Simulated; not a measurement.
# F8Hg, PBE: a self-consistent calculation at fixed positions

Program: an electronic-structure code (development build), plane waves with its own PAW datasets. The system is an isolated atom, molecule or cluster in a periodic box.

## Input

Lengths are in Å, energies in eV and positions fractional. Keys for the starting density, mixing and convergence are left out.

```yaml
crystal:
  lattice:
    - [10.603881, 0.0, 0.0]
    - [0.0, 10.603881, 0.0]
    - [0.0, 0.0, 10.603881]
  atoms:
    - { symbol: F, position: [0.376935197, 0.376935197, 0.376935197] }
    - { symbol: F, position: [0.623064803, 0.623064803, 0.376935197] }
    - { symbol: F, position: [0.623064803, 0.376935197, 0.623064803] }
    - { symbol: F, position: [0.623064803, 0.376935197, 0.376935197] }
    - { symbol: F, position: [0.376935197, 0.623064803, 0.623064803] }
    - { symbol: F, position: [0.376935197, 0.623064803, 0.376935197] }
    - { symbol: F, position: [0.376935197, 0.376935197, 0.623064803] }
    - { symbol: Hg, position: [0.5, 0.5, 0.5] }
    - { symbol: F, position: [0.623064803, 0.623064803, 0.623064803] }
kpoints:
  mp_grid: { grid: [1, 1, 1], shift: [0.0, 0.0, 0.0] }
magnetization:
  spin_polarized: false
scf:
  occupations: { method: fermi_dirac, width: 0.0404 }
  lower_state_search: "off"
hamiltonian:
  pseudopotentials: { kind: paw }
  xc: pbe
basis:
  ecutwfc: 420
```

## Result

- Free energy: -20256.3041 eV per cell, -2250.7005 eV per atom (its zero depends on the PAW datasets)
- Energy extrapolated to zero smearing: -20256.1428 eV per cell
- Valence electrons: 76
- k-points at the start of the run: 1
- Spin: not polarised

Electrons near each atom are the smooth valence density's integral over a sphere (radii in Å: F 0.96, Hg 1.40). The spheres may overlap, only waves up to 11 Å⁻¹ are summed, and the values aren't ionic charges.

| Atom | Electrons |
|---|---|
| F 1 | 6.38 |
| F 2 | 6.38 |
| F 3 | 6.38 |
| F 4 | 6.38 |
| F 5 | 6.38 |
| F 6 | 6.38 |
| F 7 | 6.38 |
| Hg 8 | 18.24 |
| F 9 | 6.38 |

Long-wave Fourier components of the smooth valence density, as its integral over the cell times exp(-iG·r), in electrons:

| h k l | d, Å | Re | Im |
|---|---|---|---|
| 0 0 1 | 10.604 | -58.1 | 0.00 |
| 0 1 0 | 10.604 | -58.1 | 0.00 |
| 1 0 0 | 10.604 | -58.1 | 0.00 |
| 0 1 1 | 7.498 | 45.4 | 0.00 |
| 0 1 -1 | 7.498 | 45.4 | 0.00 |
| 1 0 1 | 7.498 | 45.4 | 0.00 |
| 1 0 -1 | 7.498 | 45.4 | 0.00 |
| 1 1 0 | 7.498 | 45.4 | 0.00 |
| 1 -1 0 | 7.498 | 45.4 | 0.00 |
| 1 1 1 | 6.122 | -36.4 | 0.00 |
| 1 1 -1 | 6.122 | -36.4 | 0.00 |
| 1 -1 1 | 6.122 | -36.4 | 0.00 |
| 1 -1 -1 | 6.122 | -36.4 | 0.00 |
| 0 0 2 | 5.302 | 17.7 | 0.00 |

This state isn't known to be the ground state.
